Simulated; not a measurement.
# SP2O2H2, a composed functional: a self-consistent calculation at fixed positions

Program: an electronic-structure code (development build), plane waves with its own PAW datasets. The system is an isolated atom, molecule or cluster in a periodic box.

## Input

Lengths are in Å, energies in eV and positions fractional. Keys for the starting density, mixing and convergence are left out.

```yaml
crystal:
  lattice:
    - [13.535063, 0.0, 0.0]
    - [0.0, 11.95647, 0.0]
    - [0.0, 0.0, 12.108218]
  atoms:
    - { symbol: S, position: [0.524570333, 0.481751077, 0.62755758], spin: 0.0 }
    - { symbol: P, position: [0.539383097, 0.609284039, 0.506724945], spin: 0.0 }
    - { symbol: P, position: [0.452561838, 0.533445806, 0.37244242], spin: 1.0 }
    - { symbol: O, position: [0.346239953, 0.523341812, 0.447318592], spin: 0.0 }
    - { symbol: O, position: [0.662082194, 0.571581887, 0.461889272], spin: 1.0 }
    - { symbol: H, position: [0.552054484, 0.390715961, 0.561589364], spin: 0.0 }
    - { symbol: H, position: [0.337917806, 0.447415658, 0.480293587], spin: 0.0 }
kpoints:
  mp_grid: { grid: [1, 1, 1], shift: [0, 0, 0] }
magnetization:
  spin_polarized: true
scf:
  occupations: { method: fermi_dirac, width: 0.0137 }
hamiltonian:
  pseudopotentials: { kind: paw }
  xc:
    exchange: pbe
    correlation: pbe
    exx: { coeff: 0.436, omega: 0.331 }
basis:
  ecutwfc: 420
```

## Result

- Free energy: -3577.5055 eV per cell, -511.0722 eV per atom (its zero depends on the PAW datasets)
- Valence electrons: 30
- k-points at the start of the run: 1
- Spin: collinear
- Total spin moment of the cell: about 2.0 μB

Electrons near each atom are the smooth valence density's integral over a sphere (radii in Å: S 1.32, P 1.39, O 0.95, H 0.66). The spheres may overlap, only waves up to 11 Å⁻¹ are summed, and the values aren't ionic charges. The spin moments are the program's own, from other spheres that don't overlap.

| Atom | Electrons | Spin moment, μB |
|---|---|---|
| S 1 | 5.50 | 0.01 |
| P 2 | 4.97 | 0.01 |
| P 3 | 4.88 | 0.19 |
| O 4 | 5.90 | 0.02 |
| O 5 | 5.42 | 0.70 |
| H 6 | 0.70 | 0.00 |
| H 7 | 0.96 | 0.01 |

Long-wave Fourier components of the smooth valence density, as its integral over the cell times exp(-iG·r), in electrons:

| h k l | d, Å | Re | Im |
|---|---|---|---|
| 1 0 0 | 13.535 | -22.6 | 0.43 |
| 0 0 1 | 12.108 | -24.9 | -2.13 |
| 0 1 0 | 11.957 | -26.7 | 5.92 |
| 1 0 1 | 9.024 | 16.0 | -0.17 |
| 1 0 -1 | 9.024 | 20.4 | -1.09 |
| 1 1 0 | 8.961 | 18.1 | -3.79 |
| 1 -1 0 | 8.961 | 21.7 | 4.38 |
| 0 1 1 | 8.508 | 24.1 | -3.52 |
| 0 1 -1 | 8.508 | 20.0 | -7.48 |
| 1 1 1 | 7.203 | -13.5 | 3.51 |
| 1 1 -1 | 7.203 | -14.6 | 3.92 |
| 1 -1 1 | 7.203 | -14.1 | -4.52 |
| 1 -1 -1 | 7.203 | -21.4 | -3.20 |
| 2 0 0 | 6.768 | 7.23 | -0.72 |

This state isn't known to be the ground state.
